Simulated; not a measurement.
# S2LaNi2, PBE: a self-consistent calculation at fixed positions

Program: an electronic-structure code (development build), plane waves with its own PAW datasets. The cell is a known structure type with other elements put in, then strained and with its atoms displaced. It was generated, and needn't be a real material.

## Input

Lengths are in Å, energies in eV and positions fractional. Keys for the starting density, mixing and convergence are left out.

```yaml
crystal:
  lattice:
    - [-0.018054, 3.791479, 0.013586]
    - [3.808483, -0.018054, -0.009449]
    - [1.911203, 1.863725, -6.464639]
  atoms:
    - { symbol: S, position: [0.373383, 0.374895, 0.268385] }
    - { symbol: S, position: [0.613839, 0.654891, 0.718589] }
    - { symbol: La, position: [0.003636, 0.979467, 0.007023] }
    - { symbol: Ni, position: [0.72763, 0.265026, 0.519947] }
    - { symbol: Ni, position: [0.239083, 0.754219, 0.489453] }
kpoints:
  mp_grid: { grid: [5, 5, 3], shift: [0.5, 0.5, 0.0] }
magnetization:
  spin_polarized: false
scf:
  occupations: { method: fermi_dirac }
  lower_state_search: "off"
hamiltonian:
  pseudopotentials: { kind: paw }
  xc: pbe
basis:
  ecutwfc: 420
```

## Result

- Free energy: -19738.0421 eV per cell, -3947.6084 eV per atom (its zero depends on the PAW datasets)
- Energy extrapolated to zero smearing: -19737.9346 eV per cell
- Valence electrons: 59
- k-points at the start of the run: 38
- Spin: not polarised

Electrons near each atom are the smooth valence density's integral over a sphere (radii in Å: S 1.32, La 1.40, Ni 1.38). The spheres may overlap, only waves up to 11 Å⁻¹ are summed, and the values aren't ionic charges.

| Atom | Electrons |
|---|---|
| S 1 | 5.41 |
| S 2 | 5.46 |
| La 3 | 8.17 |
| Ni 4 | 17.70 |
| Ni 5 | 17.67 |

Long-wave Fourier components of the smooth valence density, as its integral over the cell times exp(-iG·r), in electrons:

| h k l | d, Å | Re | Im |
|---|---|---|---|
| 0 0 1 | 6.466 | -26.5 | 0.54 |
| 0 1 1 | 3.658 | 4.51 | 0.38 |
| 0 1 0 | 3.648 | -0.19 | 1.17 |
| 1 0 0 | 3.645 | -0.81 | -0.46 |
| 1 0 1 | 3.631 | -0.39 | -0.80 |
| 0 0 2 | 3.233 | 26.5 | -2.54 |
| 0 1 2 | 2.861 | 1.67 | 0.83 |
| 1 0 -1 | 2.857 | 10.8 | 0.54 |
| 0 1 -1 | 2.847 | 5.88 | 0.14 |
| 1 0 2 | 2.837 | 11.9 | 0.29 |
| 1 -1 0 | 2.700 | -18.0 | -4.15 |
| 1 1 1 | 2.674 | -18.2 | -0.23 |
| 1 -1 -1 | 2.499 | 26.5 | 4.41 |
| 1 -1 1 | 2.484 | 26.1 | 2.64 |

This state isn't known to be the ground state.
